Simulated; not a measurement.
# H4K2N2, r2SCAN: a self-consistent calculation at fixed positions

Program: an electronic-structure code (development build), plane waves with its own PAW datasets. The cell is strained, with displaced atoms. It was generated, and needn't be a real material.

## Input

Lengths are in Å, energies in eV and positions fractional. Keys for the starting density, mixing and convergence are left out.

```yaml
crystal:
  lattice:
    - [4.559422, -0.004214, 0.022346]
    - [-0.003587, 3.893498, -0.034017]
    - [-0.595058, -0.053368, 6.138648]
  atoms:
    - { symbol: H, position: [0.291855, 0.052361, 0.874828] }
    - { symbol: H, position: [0.722027, 0.549509, 0.126266] }
    - { symbol: H, position: [0.696053, 0.947483, 0.118268] }
    - { symbol: H, position: [0.313634, 0.423658, 0.890096] }
    - { symbol: K, position: [0.200965, 0.24559, 0.289927] }
    - { symbol: K, position: [0.779991, 0.756522, 0.712764] }
    - { symbol: "N", position: [0.290805, 0.24859, 0.783516] }
    - { symbol: "N", position: [0.718479, 0.771378, 0.222624] }
kpoints:
  mp_grid: { grid: [4, 5, 3], shift: [0.0, 0.0, 0.5] }
magnetization:
  spin_polarized: false
scf:
  occupations: { method: cold, width: 0.0704 }
  lower_state_search: "off"
hamiltonian:
  pseudopotentials: { kind: paw }
  xc: r2scan
basis:
  ecutwfc: 500
```

## Result

- Free energy: -3921.1746 eV per cell, -490.1468 eV per atom (its zero depends on the PAW datasets)
- Energy extrapolated to zero smearing: -3921.1746 eV per cell
- Valence electrons: 32
- k-points at the start of the run: 31
- Spin: not polarised

Electrons near each atom are the smooth valence density's integral over a sphere (radii in Å: H 0.66, K 1.40, N 1.02). The spheres may overlap, only waves up to 11 Å⁻¹ are summed, and the values aren't ionic charges.

| Atom | Electrons |
|---|---|
| H 1 | 1.11 |
| H 2 | 0.94 |
| H 3 | 1.12 |
| H 4 | 1.15 |
| K 5 | 7.84 |
| K 6 | 7.83 |
| N 7 | 5.37 |
| N 8 | 5.26 |

Long-wave Fourier components of the smooth valence density, as the integral over the cell of the density times exp(-iG·r), in electrons:

| h k l | d, Å | Re | Im |
|---|---|---|---|
| 0 0 1 | 6.141 | 0.62 | -0.02 |
| 1 0 0 | 4.540 | 0.40 | 0.27 |
| 0 1 0 | 3.893 | 1.08 | -0.16 |
| 1 0 -1 | 3.822 | 0.00 | 0.86 |
| 1 0 1 | 3.501 | -3.03 | -1.01 |
| 0 1 -1 | 3.314 | 2.25 | 0.18 |
| 0 1 1 | 3.262 | -2.20 | -0.48 |
| 0 0 2 | 3.070 | -15.9 | 0.43 |
| 1 -1 0 | 2.961 | 17.4 | 0.75 |
| 1 1 0 | 2.950 | -17.4 | 0.14 |
| 1 1 -1 | 2.738 | 4.01 | 0.34 |
| 1 -1 -1 | 2.717 | -4.45 | -0.50 |
| 1 0 -2 | 2.659 | -8.91 | -0.43 |
| 1 -1 1 | 2.620 | 3.35 | 0.07 |

This state isn't known to be the ground state.
